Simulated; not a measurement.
# In2Sb4S8Br2, a composed functional: a self-consistent calculation at fixed positions

Program: an electronic-structure code (development build), plane waves with its own PAW datasets. The cell is a known structure type with other elements put in, then strained and with its atoms displaced. It was generated, and needn't be a real material.

## Input

Lengths are in Å, energies in eV and positions fractional. Keys for the starting density, mixing and convergence are left out.

```yaml
crystal:
  lattice:
    - [-0.003409, 3.917432, -0.040468]
    - [10.25699, -1.967564, -0.004968]
    - [-4.671551, 2.069224, -10.415799]
  atoms:
    - { symbol: In, position: [0.345909, 0.107515, 0.446639] }
    - { symbol: In, position: [0.623236, 0.872679, 0.549801] }
    - { symbol: Sb, position: [0.034697, 0.308793, 0.216374] }
    - { symbol: Sb, position: [0.89478, 0.685582, 0.783106] }
    - { symbol: Sb, position: [0.297177, 0.697371, 0.101807] }
    - { symbol: Sb, position: [0.71906, 0.327926, 0.901892] }
    - { symbol: S, position: [0.182138, 0.083476, 0.667115] }
    - { symbol: S, position: [0.769581, 0.915575, 0.352638] }
    - { symbol: S, position: [0.72032, 0.499819, 0.156032] }
    - { symbol: S, position: [0.338233, 0.481551, 0.845669] }
    - { symbol: S, position: [0.476536, 0.130291, 0.222282] }
    - { symbol: S, position: [0.537913, 0.86321, 0.807352] }
    - { symbol: S, position: [0.08313, 0.168897, 0.974454] }
    - { symbol: S, position: [0.897986, 0.822346, 0.025764] }
    - { symbol: Br, position: [0.901006, 0.321946, 0.511903] }
    - { symbol: Br, position: [0.084179, 0.688205, 0.46418] }
kpoints:
  mp_grid: { grid: [5, 2, 2], shift: [0.0, 0.0, 0.5] }
magnetization:
  spin_polarized: false
scf:
  occupations: { method: gaussian, width: 0.0212 }
  lower_state_search: "off"
hamiltonian:
  pseudopotentials: { kind: paw }
  xc:
    exchange: { pbe: { weight: 1.0, kappa: 1.023, mu: 0.1615 } }
    correlation: lda
basis:
  ecutwfc: 420
```

## Result

- Free energy: -50042.1695 eV per cell, -3127.6356 eV per atom (its zero depends on the PAW datasets)
- Energy extrapolated to zero smearing: -50042.1695 eV per cell
- Valence electrons: 148
- k-points at the start of the run: 10
- Spin: not polarised

Electrons near each atom are the smooth valence density's integral over a sphere (radii in Å: In 1.40, Sb 1.40, S 1.32, Br 1.40). The spheres may overlap, only waves up to 11 Å⁻¹ are summed, and the values aren't ionic charges.

| Atom | Electrons |
|---|---|
| In 1 | 11.35 |
| In 2 | 11.39 |
| Sb 3 | 12.89 |
| Sb 4 | 12.96 |
| Sb 5 | 12.79 |
| Sb 6 | 12.81 |
| S 7 | 5.22 |
| S 8 | 5.35 |
| S 9 | 5.21 |
| S 10 | 5.23 |
| S 11 | 5.25 |
| S 12 | 5.25 |
| S 13 | 5.21 |
| S 14 | 5.27 |
| Br 15 | 6.11 |
| Br 16 | 6.16 |

Long-wave Fourier components of the smooth valence density, as its integral over the cell times exp(-iG·r), in electrons:

| h k l | d, Å | Re | Im |
|---|---|---|---|
| 0 0 1 | 10.405 | 6.90 | -1.43 |
| 0 1 0 | 9.365 | 2.14 | 1.51 |
| 0 1 -1 | 9.027 | -12.5 | 1.15 |
| 0 1 1 | 5.872 | -38.1 | -1.83 |
| 0 1 -2 | 5.624 | -0.12 | 1.92 |
| 0 0 2 | 5.203 | 5.84 | 3.50 |
| 0 2 -1 | 5.122 | -11.3 | -0.03 |
| 0 2 0 | 4.683 | -29.6 | 3.24 |
| 0 2 -2 | 4.513 | 2.22 | 0.75 |
| 0 1 2 | 3.920 | 23.2 | 1.36 |
| 1 -1 1 | 3.837 | 10.5 | 7.06 |
| 1 0 0 | 3.819 | 7.01 | 5.06 |
| 0 1 -3 | 3.795 | -18.6 | 0.08 |
| 0 2 1 | 3.738 | -15.1 | 3.11 |

This state isn't known to be the ground state.
